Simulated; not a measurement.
# Co3GdB2, PBE: a self-consistent calculation at fixed positions

Program: an electronic-structure code (development build), plane waves with its own PAW datasets. The cell is strained, with displaced atoms. It was generated, and needn't be a real material.

## Input

Lengths are in Å, energies in eV and positions fractional. Keys for the starting density, mixing and convergence are left out.

```yaml
crystal:
  lattice:
    - [2.529116, 4.402725, 0.008091]
    - [-2.526491, 4.40121, -0.021783]
    - [0.017828, -0.004717, 3.01101]
  atoms:
    - { symbol: Co, position: [0.510047, 0.48889, 0.531966] }
    - { symbol: Co, position: [0.482408, 0.014511, 0.493639] }
    - { symbol: Co, position: [0.992891, 0.506183, 0.486063] }
    - { symbol: Gd, position: [0.996306, 0.016633, 0.021617] }
    - { symbol: B, position: [0.347426, 0.350512, 0.969623] }
    - { symbol: B, position: [0.688274, 0.662553, 0.025744] }
kpoints:
  mp_grid: { grid: [4, 4, 6], shift: [0.0, 0.0, 0.0] }
magnetization:
  spin_polarized: true
scf:
  occupations: { method: fermi_dirac }
hamiltonian:
  pseudopotentials: { kind: paw }
  xc: pbe
basis:
  ecutwfc: 420
```

## Result

- Free energy: -25025.0192 eV per cell, -4170.8365 eV per atom (its zero depends on the PAW datasets)
- Energy extrapolated to zero smearing: -25024.9648 eV per cell
- Valence electrons: 75
- k-points at the start of the run: 52
- Spin: collinear
- Total spin moment of the cell: about 6.9 μB

Electrons near each atom are the smooth valence density's integral over a sphere (radii in Å: Co 1.39, Gd 1.40, B 1.15). The spheres may overlap, only waves up to 11 Å⁻¹ are summed, and the values aren't ionic charges. The spin moments are the program's own, from other spheres that don't overlap.

| Atom | Electrons | Spin moment, μB |
|---|---|---|
| Co 1 | 17.41 | -0.03 |
| Co 2 | 17.23 | -0.13 |
| Co 3 | 17.37 | -0.04 |
| Gd 4 | 15.89 | 6.92 |
| B 5 | 3.09 | -0.01 |
| B 6 | 3.00 | -0.01 |

Long-wave Fourier components of the smooth valence density, as its integral over the cell times exp(-iG·r), in electrons:

| h k l | d, Å | Re | Im |
|---|---|---|---|
| 1 1 0 | 4.402 | -3.05 | -1.07 |
| 1 0 0 | 4.385 | -3.00 | 0.52 |
| 0 1 0 | 4.383 | -3.52 | -3.12 |
| 0 0 1 | 3.011 | -24.5 | -0.46 |
| 2 1 0 | 2.539 | -0.87 | 0.43 |
| 1 2 0 | 2.537 | -0.86 | -2.47 |
| 1 -1 0 | 2.528 | -0.65 | -3.82 |
| 0 1 -1 | 2.495 | 18.2 | 3.46 |
| 1 0 1 | 2.492 | 18.9 | -3.71 |
| 1 1 -1 | 2.489 | 19.6 | -2.96 |
| 1 1 1 | 2.482 | 18.7 | 2.25 |
| 1 0 -1 | 2.472 | 18.4 | 4.37 |
| 0 1 1 | 2.468 | 18.8 | -2.38 |
| 2 2 0 | 2.201 | 37.5 | -0.25 |

This state isn't known to be the ground state.
